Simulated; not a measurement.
# Cd20Cu6O6, r2SCAN +U: a self-consistent calculation at fixed positions

Program: an electronic-structure code (development build), plane waves with its own PAW datasets. The cell is a stack of two films. It was generated, and needn't be a real material.

## Input

Lengths are in Å, energies in eV and positions fractional. Keys for the starting density, mixing and convergence are left out.

```yaml
crystal:
  lattice:
    - [2.879032, -0.000933, -0.00934]
    - [0.299995, 5.336249, -0.030331]
    - [-0.114272, -0.197818, 35.780294]
  atoms:
    - { symbol: Cd, position: [0.021094, 0.158935, 0.055967] }
    - { symbol: Cd, position: [0.645222, 0.220726, 0.120644] }
    - { symbol: Cd, position: [0.166958, 0.186069, 0.204822] }
    - { symbol: Cd, position: [0.650634, 0.18246, 0.285222] }
    - { symbol: Cd, position: [0.002813, 0.162687, 0.359251] }
    - { symbol: Cd, position: [0.542647, 0.177801, 0.423654] }
    - { symbol: Cd, position: [0.087518, 0.155103, 0.503916] }
    - { symbol: Cd, position: [0.569557, 0.206858, 0.589687] }
    - { symbol: Cd, position: [0.104746, 0.199893, 0.663229] }
    - { symbol: Cd, position: [0.590663, 0.17245, 0.739833] }
    - { symbol: Cd, position: [0.588363, 0.685108, 0.026292] }
    - { symbol: Cd, position: [0.102572, 0.712748, 0.098146] }
    - { symbol: Cd, position: [0.553713, 0.685058, 0.177872] }
    - { symbol: Cd, position: [0.134504, 0.69873, 0.250409] }
    - { symbol: Cd, position: [0.573084, 0.674115, 0.334152] }
    - { symbol: Cd, position: [0.124815, 0.684036, 0.404523] }
    - { symbol: Cd, position: [0.606464, 0.683382, 0.484492] }
    - { symbol: Cd, position: [0.140245, 0.681269, 0.553886] }
    - { symbol: Cd, position: [0.594815, 0.701473, 0.633239] }
    - { symbol: Cd, position: [0.125712, 0.66062, 0.711176] }
    - { symbol: Cu, position: [0.049903, 0.12817, 0.790915] }
    - { symbol: Cu, position: [0.374104, 0.215713, 0.858263] }
    - { symbol: Cu, position: [0.647737, 0.247126, 0.933803] }
    - { symbol: Cu, position: [0.717938, 0.645894, 0.820112] }
    - { symbol: Cu, position: [0.972872, 0.699625, 0.899987] }
    - { symbol: Cu, position: [0.190522, 0.777352, 0.972385] }
    - { symbol: O, position: [0.648943, 0.861214, 0.786298] }
    - { symbol: O, position: [0.875062, 0.945165, 0.856906] }
    - { symbol: O, position: [0.185121, 0.035843, 0.934715] }
    - { symbol: O, position: [0.516146, 0.384092, 0.792746] }
    - { symbol: O, position: [0.824405, 0.434947, 0.863062] }
    - { symbol: O, position: [0.115329, 0.530493, 0.936683] }
kpoints:
  mp_grid: { grid: [6, 4, 1], shift: [0.0, 0.0, 0.0] }
magnetization:
  spin_polarized: false
scf:
  occupations: { method: fermi_dirac }
  lower_state_search: "off"
hamiltonian:
  pseudopotentials: { kind: paw }
  xc: r2scan
  hubbard:
    projectors: all-electron-ortho-atomic
    sites: [{ species: Cu, l: d, u_eff: 3.92 }]
basis:
  ecutwfc: 500
```

## Result

- Free energy: -208544.4132 eV per cell, -6517.0129 eV per atom (its zero depends on the PAW datasets)
- Energy extrapolated to zero smearing: -208544.2421 eV per cell
- Valence electrons: 550
- k-points at the start of the run: 14
- Spin: not polarised

Electrons near each atom are the smooth valence density's integral over a sphere (radii in Å: Cd 1.40, Cu 1.40, O 0.95). The spheres may overlap, only waves up to 11 Å⁻¹ are summed, and the values aren't ionic charges.

| Atom | Electrons |
|---|---|
| Cd 1 | 18.86 |
| Cd 2 | 18.85 |
| Cd 3 | 18.74 |
| Cd 4 | 18.77 |
| Cd 5 | 18.90 |
| Cd 6 | 18.86 |
| Cd 7 | 18.76 |
| Cd 8 | 18.75 |
| Cd 9 | 18.79 |
| Cd 10 | 18.99 |
| Cd 11 | 18.92 |
| Cd 12 | 18.82 |
| Cd 13 | 18.78 |
| Cd 14 | 18.76 |
| Cd 15 | 18.80 |
| Cd 16 | 18.83 |
| Cd 17 | 18.80 |
| Cd 18 | 18.78 |
| Cd 19 | 18.76 |
| Cd 20 | 18.71 |
| Cu 21 | 19.40 |
| Cu 22 | 19.24 |
| Cu 23 | 19.20 |
| Cu 24 | 19.76 |
| Cu 25 | 19.52 |
| Cu 26 | 19.13 |
| O 27 | 5.75 |
| O 28 | 5.60 |
| O 29 | 5.70 |
| O 30 | 5.71 |
| O 31 | 5.74 |
| O 32 | 5.82 |

Eigenvalues of the Hubbard occupation matrices (for one spin):

- Cu 21 3d: 0.87 0.95 0.99 0.99 1.00
- Cu 22 3d: 0.76 0.98 0.99 0.99 1.00
- Cu 23 3d: 0.76 0.97 0.99 0.99 1.00
- Cu 24 3d: 0.73 0.97 0.99 0.99 0.99
- Cu 25 3d: 0.79 0.98 0.99 0.99 1.00
- Cu 26 3d: 0.95 0.97 0.98 0.99 0.99

Long-wave Fourier components of the smooth valence density, as its integral over the cell times exp(-iG·r), in electrons:

| h k l | d, Å | Re | Im |
|---|---|---|---|
| 0 0 1 | 35.778 | 14.8 | 19.9 |
| 0 0 2 | 17.889 | -5.94 | 26.2 |
| 0 0 3 | 11.926 | -13.9 | -1.57 |
| 0 0 4 | 8.944 | -18.9 | -7.18 |
| 0 0 5 | 7.156 | -1.80 | -1.98 |
| 0 0 6 | 5.963 | -11.8 | -2.44 |
| 0 1 0 | 5.336 | 6.66 | 3.30 |
| 0 1 -1 | 5.286 | -16.8 | 10.7 |
| 0 1 1 | 5.269 | 12.2 | 9.93 |
| 0 1 -2 | 5.129 | -10.9 | 28.1 |
| 0 0 7 | 5.111 | -36.9 | 15.3 |
| 0 1 2 | 5.098 | 0.95 | 33.2 |
| 0 1 -3 | 4.891 | 15.3 | 30.6 |
| 0 1 3 | 4.851 | -11.4 | -0.18 |

This state isn't known to be the ground state.
